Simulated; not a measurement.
# Ru2N2, a composed functional: a self-consistent calculation at fixed positions

Program: an electronic-structure code (development build), plane waves with its own PAW datasets. The cell is a known structure type with other elements put in, then strained and with its atoms displaced. It was generated, and needn't be a real material.

## Input

Lengths are in Å, energies in eV and positions fractional. Keys for the starting density, mixing and convergence are left out.

```yaml
crystal:
  lattice:
    - [1.469793, 2.634422, 0.038252]
    - [-1.596879, 2.707795, -0.070452]
    - [0.176823, -0.03024, 4.730321]
  atoms:
    - { symbol: Ru, position: [0.649438, 0.672737, 0.002718] }
    - { symbol: Ru, position: [0.336922, 0.321079, 0.499097] }
    - { symbol: "N", position: [0.667838, 0.664438, 0.380158] }
    - { symbol: "N", position: [0.328859, 0.331941, 0.88926] }
kpoints:
  mp_grid: { grid: [4, 4, 2], shift: [0, 0, 0] }
magnetization:
  spin_polarized: false
scf:
  occupations: { method: fermi_dirac }
hamiltonian:
  pseudopotentials: { kind: paw }
  xc:
    exchange: hjs_pbesol
    correlation: pbesol
    exx: { coeff: 0.324, omega: 0.273 }
basis:
  ecutwfc: 420
```

## Result

The hybrid ran on the mesh above. Its free energy and density were then corrected to a 7×7×4 mesh, by adding the change that a PBEsol run showed between the two meshes.

- Free energy: -12439.5747 eV per cell, -3109.8937 eV per atom (its zero depends on the PAW datasets)
- Valence electrons: 42
- k-points at the start of the run: 20
- Spin: not polarised

Electrons near each atom are the smooth valence density's integral over a sphere (radii in Å: Ru 1.40, N 1.02). The spheres may overlap, only waves up to 11 Å⁻¹ are summed, and the values aren't ionic charges.

| Atom | Electrons |
|---|---|
| Ru 1 | 16.76 |
| Ru 2 | 16.60 |
| N 3 | 5.58 |
| N 4 | 5.55 |

Long-wave Fourier components of the smooth valence density, as its integral over the cell times exp(-iG·r), in electrons:

| h k l | d, Å | Re | Im |
|---|---|---|---|
| 0 0 1 | 4.721 | 0.15 | -0.47 |
| 0 1 0 | 2.709 | -10.9 | -0.19 |
| 1 1 0 | 2.669 | -11.6 | -0.60 |
| 1 0 0 | 2.601 | -12.1 | -0.43 |
| 0 1 -1 | 2.423 | -3.54 | 10.0 |
| 0 0 2 | 2.361 | 15.5 | 5.12 |
| 1 0 1 | 2.335 | 2.60 | 8.94 |
| 1 1 -1 | 2.333 | 3.76 | -9.41 |
| 1 1 1 | 2.313 | -2.40 | -9.17 |
| 0 1 1 | 2.283 | 2.76 | 9.55 |
| 1 0 -1 | 2.225 | -3.43 | 7.98 |
| 0 1 -2 | 1.844 | -4.98 | 1.38 |
| 1 0 2 | 1.800 | -5.38 | -1.89 |
| 1 1 -2 | 1.777 | -4.69 | 1.45 |

This state isn't known to be the ground state.
